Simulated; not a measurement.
# GeH4, r2SCAN: a self-consistent calculation at fixed positions

Program: an electronic-structure code (development build), plane waves with its own PAW datasets. The system is an isolated atom, molecule or cluster in a periodic box.

## Input

Lengths are in Å, energies in eV and positions fractional. Keys for the starting density, mixing and convergence are left out.

```yaml
crystal:
  lattice:
    - [11.51037, 0.0, 0.0]
    - [0.0, 11.493324, 0.0]
    - [0.0, 0.0, 10.959793]
  atoms:
    - { symbol: Ge, position: [0.51987983, 0.498314012, 0.530779656], spin: 1.0 }
    - { symbol: H, position: [0.407146546, 0.519883153, 0.601465006] }
    - { symbol: H, position: [0.592853454, 0.607278408, 0.546047594] }
    - { symbol: H, position: [0.578569908, 0.392721592, 0.574244486] }
    - { symbol: H, position: [0.483915577, 0.494395462, 0.398534994] }
kpoints:
  mp_grid: { grid: [1, 1, 1], shift: [0.0, 0.0, 0.0] }
magnetization:
  spin_polarized: true
scf:
  occupations: { method: fermi_dirac }
hamiltonian:
  pseudopotentials: { kind: paw }
  xc: r2scan
basis:
  ecutwfc: 500
total_charge: 1
```

## Result

- Free energy: -4356.0933 eV per cell, -871.2187 eV per atom (its zero depends on the PAW datasets)
- Energy extrapolated to zero smearing: -4356.0285 eV per cell
- Valence electrons: 17
- k-points at the start of the run: 1
- Spin: collinear
- Total spin moment of the cell: about 1.0 μB

Electrons near each atom are the smooth valence density's integral over a sphere (radii in Å: Ge 1.40, H 0.66). The spheres may overlap, only waves up to 11 Å⁻¹ are summed, and the values aren't ionic charges. The spin moments are the program's own, from other spheres that don't overlap.

| Atom | Electrons | Spin moment, μB |
|---|---|---|
| Ge 1 | 13.48 | 0.03 |
| H 2 | 0.59 | 0.23 |
| H 3 | 0.64 | 0.11 |
| H 4 | 0.70 | 0.01 |
| H 5 | 0.62 | 0.16 |

Long-wave Fourier components of the smooth valence density, as its integral over the cell times exp(-iG·r), in electrons:

| h k l | d, Å | Re | Im |
|---|---|---|---|
| 1 0 0 | 11.510 | -16.1 | 2.01 |
| 0 1 0 | 11.493 | -16.2 | -0.09 |
| 0 0 1 | 10.960 | -15.8 | 3.15 |
| 1 1 0 | 8.133 | 15.4 | -1.65 |
| 1 -1 0 | 8.133 | 15.3 | -1.89 |
| 1 0 1 | 7.937 | 14.6 | -4.85 |
| 1 0 -1 | 7.937 | 15.4 | 0.94 |
| 0 1 1 | 7.932 | 15.1 | -2.88 |
| 0 1 -1 | 7.932 | 15.0 | 2.99 |
| 1 1 1 | 6.531 | -14.0 | 4.42 |
| 1 1 -1 | 6.531 | -14.6 | -1.13 |
| 1 -1 1 | 6.531 | -13.9 | 4.46 |
| 1 -1 -1 | 6.531 | -14.7 | -0.81 |
| 2 0 0 | 5.755 | 13.7 | -3.59 |

This state isn't known to be the ground state.
